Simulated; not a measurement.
# Pu2O2Cl2, PBE: a self-consistent calculation at fixed positions

Program: an electronic-structure code (development build), plane waves with its own PAW datasets. The cell is a known structure type with other elements put in, at an estimated volume. It was generated, and needn't be a real material.

## Input

Lengths are in Å, energies in eV and positions fractional. Keys for the starting density, mixing and convergence are left out.

```yaml
crystal:
  lattice:
    - [3.882602, 0.0, 0.0]
    - [0.0, 3.882602, 0.0]
    - [0.0, 0.0, 7.308597]
  atoms:
    - { symbol: Pu, position: [0.0, 0.5, 0.16] }
    - { symbol: Pu, position: [0.5, 0.0, 0.84] }
    - { symbol: O, position: [0.0, 0.0, 0.0] }
    - { symbol: O, position: [0.5, 0.5, 0.0] }
    - { symbol: Cl, position: [0.0, 0.5, 0.64] }
    - { symbol: Cl, position: [0.5, 0.0, 0.36] }
kpoints:
  mp_grid: { grid: [5, 5, 3], shift: [0.0, 0.0, 0.0] }
magnetization:
  spin_polarized: false
scf:
  occupations: { method: fermi_dirac }
  lower_state_search: "off"
hamiltonian:
  pseudopotentials: { kind: paw }
  xc: pbe
basis:
  ecutwfc: 420
```

## Result

- Free energy: -33443.7278 eV per cell, -5573.9546 eV per atom (its zero depends on the PAW datasets)
- Energy extrapolated to zero smearing: -33443.2428 eV per cell
- Valence electrons: 58
- k-points at the start of the run: 12
- Spin: not polarised

Electrons near each atom are the smooth valence density's integral over a sphere (radii in Å: Pu 1.40, O 0.95, Cl 1.28). The spheres may overlap, only waves up to 11 Å⁻¹ are summed, and the values aren't ionic charges.

| Atom | Electrons |
|---|---|
| Pu 1 | 13.36 |
| Pu 2 | 13.36 |
| O 3 | 5.77 |
| O 4 | 5.77 |
| Cl 5 | 6.22 |
| Cl 6 | 6.22 |

Long-wave Fourier components of the smooth valence density, as the integral over the cell of the density times exp(-iG·r), in electrons:

| h k l | d, Å | Re | Im |
|---|---|---|---|
| 0 0 1 | 7.309 | 18.2 | 0.00 |
| 0 0 2 | 3.654 | 0.47 | 0.00 |
| 0 1 1 | 3.429 | 0.00 | 8.24 |
| 0 1 -1 | 3.429 | 0.00 | -8.24 |
| 1 0 1 | 3.429 | 0.00 | -8.24 |
| 1 0 -1 | 3.429 | 0.00 | 8.24 |
| 1 1 0 | 2.745 | -10.8 | 0.00 |
| 1 -1 0 | 2.745 | -10.8 | 0.00 |
| 0 1 2 | 2.661 | 0.00 | 17.2 |
| 0 1 -2 | 2.661 | 0.00 | -17.2 |
| 1 0 2 | 2.661 | 0.00 | -17.2 |
| 1 0 -2 | 2.661 | 0.00 | 17.2 |
| 1 1 1 | 2.570 | 5.07 | 0.00 |
| 1 1 -1 | 2.570 | 5.07 | 0.00 |

This state isn't known to be the ground state.
